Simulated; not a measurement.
# ZrGaNi2, r2SCAN: a self-consistent calculation at fixed positions

Program: an electronic-structure code (development build), plane waves with its own PAW datasets. The cell is strained, with displaced atoms. It was generated, and needn't be a real material.

## Input

Lengths are in Å, energies in eV and positions fractional. Keys for the starting density, mixing and convergence are left out.

```yaml
crystal:
  lattice:
    - [0.015023, 3.037182, 2.942917]
    - [3.004227, 0.007906, 2.950034]
    - [2.965751, 3.005823, 0.046382]
  atoms:
    - { symbol: Zr, position: [0.493375, 0.467587, 0.506149] }
    - { symbol: Ga, position: [0.995616, 0.028332, 0.968252] }
    - { symbol: Ni, position: [0.273729, 0.26097, 0.191457] }
    - { symbol: Ni, position: [0.712685, 0.763311, 0.767442] }
kpoints:
  mp_grid: { grid: [5, 5, 5], shift: [0.0, 0.0, 0.5] }
magnetization:
  spin_polarized: false
scf:
  occupations: { method: fermi_dirac }
  lower_state_search: "off"
hamiltonian:
  pseudopotentials: { kind: paw }
  xc: r2scan
basis:
  ecutwfc: 500
```

## Result

- Free energy: -19677.5762 eV per cell, -4919.3940 eV per atom (its zero depends on the PAW datasets)
- Energy extrapolated to zero smearing: -19677.5335 eV per cell
- Valence electrons: 61
- k-points at the start of the run: 63
- Spin: not polarised

Electrons near each atom are the smooth valence density's integral over a sphere (radii in Å: Zr 1.40, Ga 1.40, Ni 1.38). The spheres may overlap, only waves up to 11 Å⁻¹ are summed, and the values aren't ionic charges.

| Atom | Electrons |
|---|---|
| Zr 1 | 10.45 |
| Ga 2 | 12.57 |
| Ni 3 | 18.15 |
| Ni 4 | 18.11 |

Long-wave Fourier components of the smooth valence density, as the integral over the cell of the density times exp(-iG·r), in electrons:

| h k l | d, Å | Re | Im |
|---|---|---|---|
| 1 1 1 | 3.459 | 1.45 | -1.10 |
| 0 1 0 | 3.446 | 3.11 | -3.16 |
| 1 0 0 | 3.434 | -2.64 | -0.26 |
| 0 0 1 | 3.387 | 9.55 | 3.08 |
| 1 0 1 | 3.017 | -12.1 | -2.62 |
| 0 1 1 | 2.977 | -11.5 | -0.23 |
| 1 1 0 | 2.923 | -12.1 | 0.96 |
| 1 -1 0 | 2.128 | 32.0 | 3.48 |
| 2 1 1 | 2.113 | 32.1 | 4.40 |
| 1 1 2 | 2.111 | 30.8 | 7.02 |
| 1 2 1 | 2.105 | 32.1 | 0.86 |
| 0 1 -1 | 2.086 | 30.5 | -6.15 |
| 1 0 -1 | 2.067 | 29.8 | -2.65 |
| 2 0 1 | 1.819 | 6.30 | 2.09 |

This state isn't known to be the ground state. Spin polarisation was switched off, and a magnetic state may lie much lower.
